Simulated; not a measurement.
# RbF3Mo, a composed functional: a self-consistent calculation at fixed positions

Program: an electronic-structure code (development build), plane waves with its own PAW datasets. The cell is a known structure type with other elements put in, at an estimated volume. It was generated, and needn't be a real material.

## Input

Lengths are in Å, energies in eV and positions fractional. Keys for the starting density, mixing and convergence are left out.

```yaml
crystal:
  lattice:
    - [4.254386, 0.0, 0.0]
    - [0.0, 4.254386, 0.0]
    - [0.0, 0.0, 4.254386]
  atoms:
    - { symbol: Rb, position: [0.0, 0.0, 0.0] }
    - { symbol: F, position: [0.5, 0.5, 0.0] }
    - { symbol: F, position: [0.0, 0.5, 0.5] }
    - { symbol: F, position: [0.5, 0.0, 0.5] }
    - { symbol: Mo, position: [0.5, 0.5, 0.5], spin: 2.0 }
kpoints:
  mp_grid: { grid: [4, 4, 4], shift: [0, 0, 0] }
magnetization:
  spin_polarized: true
scf:
  occupations: { method: fermi_dirac }
hamiltonian:
  pseudopotentials: { kind: paw }
  xc:
    exchange: pbe
    correlation: pbe
    exx: { coeff: 0.443, omega: 0.216 }
basis:
  ecutwfc: 420
```

## Result

- Free energy: -10657.7123 eV per cell, -2131.5425 eV per atom (its zero depends on the PAW datasets)
- Energy extrapolated to zero smearing: -10657.7123 eV per cell
- Valence electrons: 44
- k-points at the start of the run: 10
- Spin: collinear
- Total spin moment of the cell: about 2.0 μB

Electrons near each atom are the smooth valence density's integral over a sphere (radii in Å: Rb 1.40, F 0.96, Mo 1.40). The spheres may overlap, only waves up to 11 Å⁻¹ are summed, and the values aren't ionic charges. The spin moments are the program's own, from other spheres that don't overlap.

| Atom | Electrons | Spin moment, μB |
|---|---|---|
| Rb 1 | 7.46 | 0.00 |
| F 2 | 6.81 | 0.04 |
| F 3 | 6.81 | 0.04 |
| F 4 | 6.81 | 0.04 |
| Mo 5 | 12.66 | 1.18 |

Long-wave Fourier components of the smooth valence density, as its integral over the cell times exp(-iG·r), in electrons:

| h k l | d, Å | Re | Im |
|---|---|---|---|
| 0 0 1 | 4.254 | -10.5 | 0.00 |
| 0 1 0 | 4.254 | -10.5 | 0.00 |
| 1 0 0 | 4.254 | -10.5 | 0.00 |
| 0 1 1 | 3.008 | 6.52 | 0.00 |
| 0 1 -1 | 3.008 | 6.33 | 0.00 |
| 1 0 1 | 3.008 | 6.52 | 0.00 |
| 1 0 -1 | 3.008 | 6.33 | 0.00 |
| 1 1 0 | 3.008 | 6.33 | 0.00 |
| 1 -1 0 | 3.008 | 6.52 | 0.00 |
| 1 1 1 | 2.456 | 11.4 | 0.00 |
| 1 1 -1 | 2.456 | 11.6 | 0.00 |
| 1 -1 1 | 2.456 | 11.4 | 0.00 |
| 1 -1 -1 | 2.456 | 11.4 | 0.00 |
| 0 0 2 | 2.127 | 20.0 | 0.00 |

This state isn't known to be the ground state.
